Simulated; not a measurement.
# Nd2NO2Al, PBE: a self-consistent calculation at fixed positions

Program: an electronic-structure code (development build), plane waves with its own PAW datasets. The cell is a crystal's, with a point defect. It was generated, and needn't be a real material.

## Input

Lengths are in Å, energies in eV and positions fractional. Keys for the starting density, mixing and convergence are left out.

```yaml
crystal:
  lattice:
    - [-0.003977, 3.672648, -0.037408]
    - [3.67145, -0.003977, 0.000843]
    - [1.83231, 1.897598, -6.1955]
  atoms:
    - { symbol: Nd, position: [0.716528, 0.618309, 0.692407] }
    - { symbol: "N", position: [0.142288, 0.167145, 0.657527] }
    - { symbol: O, position: [0.492793, 0.029803, 0.99603] }
    - { symbol: Al, position: [0.024524, 0.972004, 0.044356] }
    - { symbol: O, position: [0.785666, 0.800441, 0.335004] }
    - { symbol: Nd, position: [0.388166, 0.334544, 0.272322] }
kpoints:
  mp_grid: { grid: [5, 5, 3], shift: [0.5, 0.5, 0.0] }
magnetization:
  spin_polarized: false
scf:
  occupations: { method: fermi_dirac }
  lower_state_search: "off"
hamiltonian:
  pseudopotentials: { kind: paw }
  xc: pbe
basis:
  ecutwfc: 420
```

## Result

- Free energy: -16722.2263 eV per cell, -2787.0377 eV per atom (its zero depends on the PAW datasets)
- Energy extrapolated to zero smearing: -16721.7371 eV per cell
- Valence electrons: 48
- k-points at the start of the run: 38
- Spin: not polarised

Electrons near each atom are the smooth valence density's integral over a sphere (radii in Å: Nd 1.40, N 1.02, O 0.95, Al 1.40). The spheres may overlap, only waves up to 11 Å⁻¹ are summed, and the values aren't ionic charges.

| Atom | Electrons |
|---|---|
| Nd 1 | 11.68 |
| N 2 | 4.77 |
| O 3 | 5.84 |
| Al 4 | 3.68 |
| O 5 | 5.75 |
| Nd 6 | 11.76 |

Long-wave Fourier components of the smooth valence density, as its integral over the cell times exp(-iG·r), in electrons:

| h k l | d, Å | Re | Im |
|---|---|---|---|
| 0 0 1 | 6.176 | -3.45 | -1.95 |
| 1 0 1 | 3.540 | -10.1 | 2.08 |
| 0 1 0 | 3.520 | -0.84 | -1.06 |
| 0 1 1 | 3.519 | 1.39 | -3.42 |
| 1 0 0 | 3.500 | -8.04 | 3.92 |
| 0 0 2 | 3.088 | -10.2 | -2.13 |
| 1 0 2 | 2.769 | -1.02 | -3.84 |
| 0 1 -1 | 2.741 | 7.58 | -1.12 |
| 0 1 2 | 2.740 | 7.04 | 2.09 |
| 1 0 -1 | 2.713 | -1.01 | -6.33 |
| 1 -1 0 | 2.599 | 12.6 | -5.04 |
| 1 1 1 | 2.594 | 13.2 | 2.22 |
| 1 -1 1 | 2.408 | -8.17 | -2.13 |
| 1 1 2 | 2.403 | -7.31 | -1.64 |

This state isn't known to be the ground state.
